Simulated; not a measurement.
# Yb2S6La2, PBE: a self-consistent calculation at fixed positions

Program: an electronic-structure code (development build), plane waves with its own PAW datasets. The cell is strained, with displaced atoms. It was generated, and needn't be a real material.

## Input

Lengths are in Å, energies in eV and positions fractional. Keys for the starting density, mixing and convergence are left out.

```yaml
crystal:
  lattice:
    - [3.927569, 0.020942, -0.072652]
    - [1.930075, -6.359608, 0.012711]
    - [0.176158, 0.073865, -9.700016]
  atoms:
    - { symbol: Yb, position: [0.016005, 0.96377, 0.031905] }
    - { symbol: Yb, position: [0.960029, 0.023496, 0.527356] }
    - { symbol: S, position: [0.34861, 0.291259, 0.963671] }
    - { symbol: S, position: [0.645796, 0.70766, 0.422688] }
    - { symbol: S, position: [0.646142, 0.717593, 0.043932] }
    - { symbol: S, position: [0.392663, 0.253578, 0.577412] }
    - { symbol: S, position: [0.059419, 0.882019, 0.749298] }
    - { symbol: S, position: [0.922216, 0.168159, 0.240518] }
    - { symbol: La, position: [0.748555, 0.535229, 0.750888] }
    - { symbol: La, position: [0.202313, 0.527921, 0.237428] }
kpoints:
  mp_grid: { grid: [5, 3, 2], shift: [0.5, 0.0, 0.5] }
magnetization:
  spin_polarized: false
scf:
  occupations: { method: fermi_dirac }
  lower_state_search: "off"
hamiltonian:
  pseudopotentials: { kind: paw }
  xc: pbe
basis:
  ecutwfc: 420
```

## Result

- Free energy: -45519.5743 eV per cell, -4551.9574 eV per atom (its zero depends on the PAW datasets)
- Energy extrapolated to zero smearing: -45519.3468 eV per cell
- Valence electrons: 106
- k-points at the start of the run: 15
- Spin: not polarised

Electrons near each atom are the smooth valence density's integral over a sphere (radii in Å: Yb 1.40, S 1.32, La 1.40). The spheres may overlap, only waves up to 11 Å⁻¹ are summed, and the values aren't ionic charges.

| Atom | Electrons |
|---|---|
| Yb 1 | 22.22 |
| Yb 2 | 22.25 |
| S 3 | 5.22 |
| S 4 | 5.32 |
| S 5 | 5.51 |
| S 6 | 5.45 |
| S 7 | 5.47 |
| S 8 | 5.40 |
| La 9 | 8.07 |
| La 10 | 8.17 |

Long-wave Fourier components of the smooth valence density, as its integral over the cell times exp(-iG·r), in electrons:

| h k l | d, Å | Re | Im |
|---|---|---|---|
| 0 0 1 | 9.694 | 1.95 | -0.90 |
| 0 1 0 | 6.369 | 28.4 | 3.83 |
| 0 1 -1 | 5.360 | -2.23 | 6.24 |
| 0 1 1 | 5.287 | -1.40 | 8.79 |
| 0 0 2 | 4.847 | 27.5 | -16.6 |
| 0 1 -2 | 3.885 | 40.4 | 13.1 |
| 0 1 2 | 3.830 | 35.9 | -13.9 |
| 1 0 0 | 3.762 | 34.8 | 3.92 |
| 1 1 0 | 3.741 | 31.8 | 3.75 |
| 1 0 1 | 3.555 | -3.60 | -9.15 |
| 1 1 1 | 3.526 | 2.47 | 0.24 |
| 1 0 -1 | 3.462 | 5.30 | -4.86 |
| 1 1 -1 | 3.455 | -3.70 | 1.16 |
| 0 0 3 | 3.231 | 1.31 | -1.74 |

This state isn't known to be the ground state.
